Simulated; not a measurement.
# Cu5Ga5, PBE: a self-consistent calculation at fixed positions

Program: an electronic-structure code (development build), plane waves with its own PAW datasets. The cell is a known structure type with other elements put in, then strained and with its atoms displaced. It was generated, and needn't be a real material.

## Input

Lengths are in Å, energies in eV and positions fractional. Keys for the starting density, mixing and convergence are left out.

```yaml
crystal:
  lattice:
    - [-0.072047, 4.345183, -0.085207]
    - [4.992359, -2.331122, 3.65568]
    - [4.742676, 2.157561, -3.402248]
  atoms:
    - { symbol: Cu, position: [0.019772, 0.99893, 0.990632] }
    - { symbol: Cu, position: [0.004734, 0.283989, 0.250692] }
    - { symbol: Cu, position: [0.987818, 0.728849, 0.763215] }
    - { symbol: Cu, position: [0.31211, 0.436636, 0.819651] }
    - { symbol: Cu, position: [0.666401, 0.536458, 0.246512] }
    - { symbol: Ga, position: [0.010774, 0.480404, 0.49749] }
    - { symbol: Ga, position: [0.691942, 0.826307, 0.469176] }
    - { symbol: Ga, position: [0.280061, 0.163343, 0.539632] }
    - { symbol: Ga, position: [0.396832, 0.768518, 0.987049] }
    - { symbol: Ga, position: [0.604131, 0.227565, 0.999262] }
kpoints:
  mp_grid: { grid: [5, 3, 3], shift: [0.0, 0.5, 0.0] }
magnetization:
  spin_polarized: false
scf:
  occupations: { method: fermi_dirac }
  lower_state_search: "off"
hamiltonian:
  pseudopotentials: { kind: paw }
  xc: pbe
basis:
  ecutwfc: 420
```

## Result

- Free energy: -52041.2810 eV per cell, -5204.1281 eV per atom (its zero depends on the PAW datasets)
- Energy extrapolated to zero smearing: -52041.2392 eV per cell
- Valence electrons: 160
- k-points at the start of the run: 23
- Spin: not polarised

Electrons near each atom are the smooth valence density's integral over a sphere (radii in Å: Cu 1.40, Ga 1.40). The spheres may overlap, only waves up to 11 Å⁻¹ are summed, and the values aren't ionic charges.

| Atom | Electrons |
|---|---|
| Cu 1 | 18.79 |
| Cu 2 | 18.90 |
| Cu 3 | 18.70 |
| Cu 4 | 18.76 |
| Cu 5 | 18.75 |
| Ga 6 | 12.29 |
| Ga 7 | 11.99 |
| Ga 8 | 12.08 |
| Ga 9 | 12.07 |
| Ga 10 | 12.07 |

Long-wave Fourier components of the smooth valence density, as its integral over the cell times exp(-iG·r), in electrons:

| h k l | d, Å | Re | Im |
|---|---|---|---|
| 0 1 0 | 5.800 | -18.9 | -3.47 |
| 0 0 1 | 5.530 | 15.6 | 0.75 |
| 0 1 1 | 4.861 | -7.16 | 5.21 |
| 1 -1 0 | 4.013 | 24.6 | 0.25 |
| 1 0 1 | 3.916 | 23.9 | -4.04 |
| 1 -1 1 | 3.749 | 15.0 | 0.85 |
| 1 0 0 | 3.621 | 21.8 | -3.27 |
| 0 1 -1 | 3.481 | 30.3 | -5.17 |
| 1 -2 0 | 3.052 | -1.67 | -5.07 |
| 0 2 1 | 2.996 | -1.76 | -2.68 |
| 1 -1 -1 | 2.905 | -8.46 | -3.49 |
| 1 1 1 | 2.902 | -4.43 | 5.16 |
| 0 2 0 | 2.900 | -7.42 | 7.47 |
| 1 0 2 | 2.892 | -8.92 | -7.83 |

This state isn't known to be the ground state.
